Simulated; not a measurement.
# ZrI2, PBE: a self-consistent calculation at fixed positions

Program: an electronic-structure code (development build), plane waves with its own PAW datasets. The system is an isolated atom, molecule or cluster in a periodic box.

## Input

Lengths are in Å, energies in eV and positions fractional. Keys for the starting density, mixing and convergence are left out.

```yaml
crystal:
  lattice:
    - [13.639882, 0.0, 0.0]
    - [0.0, 12.558185, 0.0]
    - [0.0, 0.0, 15.747047]
  atoms:
    - { symbol: Zr, position: [0.590628483, 0.555367355, 0.553500585] }
    - { symbol: I, position: [0.581135185, 0.523001899, 0.354592146] }
    - { symbol: I, position: [0.409371517, 0.444632645, 0.645407854] }
kpoints:
  mp_grid: { grid: [1, 1, 1], shift: [0.0, 0.0, 0.0] }
magnetization:
  spin_polarized: false
scf:
  occupations: { method: gaussian, width: 0.0528 }
  lower_state_search: "off"
hamiltonian:
  pseudopotentials: { kind: paw }
  xc: pbe
basis:
  ecutwfc: 420
```

## Result

- Free energy: -19206.5931 eV per cell, -6402.1977 eV per atom (its zero depends on the PAW datasets)
- Energy extrapolated to zero smearing: -19206.5714 eV per cell
- Valence electrons: 46
- k-points at the start of the run: 1
- Spin: not polarised

Electrons near each atom are the smooth valence density's integral over a sphere (radii in Å: Zr 1.40, I 1.40). The spheres may overlap, only waves up to 11 Å⁻¹ are summed, and the values aren't ionic charges.

| Atom | Electrons |
|---|---|
| Zr 1 | 9.62 |
| I 2 | 15.00 |
| I 3 | 15.00 |

Long-wave Fourier components of the smooth valence density, as its integral over the cell times exp(-iG·r), in electrons:

| h k l | d, Å | Re | Im |
|---|---|---|---|
| 0 0 1 | 15.747 | -31.2 | 3.67 |
| 1 0 0 | 13.640 | -38.0 | 5.09 |
| 0 1 0 | 12.558 | -42.3 | 0.46 |
| 1 0 1 | 10.310 | 37.0 | -7.55 |
| 1 0 -1 | 10.310 | 14.4 | -2.32 |
| 0 1 1 | 9.818 | 33.6 | -4.12 |
| 0 1 -1 | 9.818 | 23.6 | 1.21 |
| 1 1 0 | 9.239 | 29.1 | -5.36 |
| 1 -1 0 | 9.239 | 40.9 | -4.51 |
| 1 1 1 | 7.968 | -34.3 | 5.72 |
| 1 1 -1 | 7.968 | -4.66 | 6.04 |
| 1 -1 1 | 7.968 | -34.2 | 7.21 |
| 1 -1 -1 | 7.968 | -21.3 | -0.34 |
| 0 0 2 | 7.873 | 0.15 | -6.28 |

This state isn't known to be the ground state.
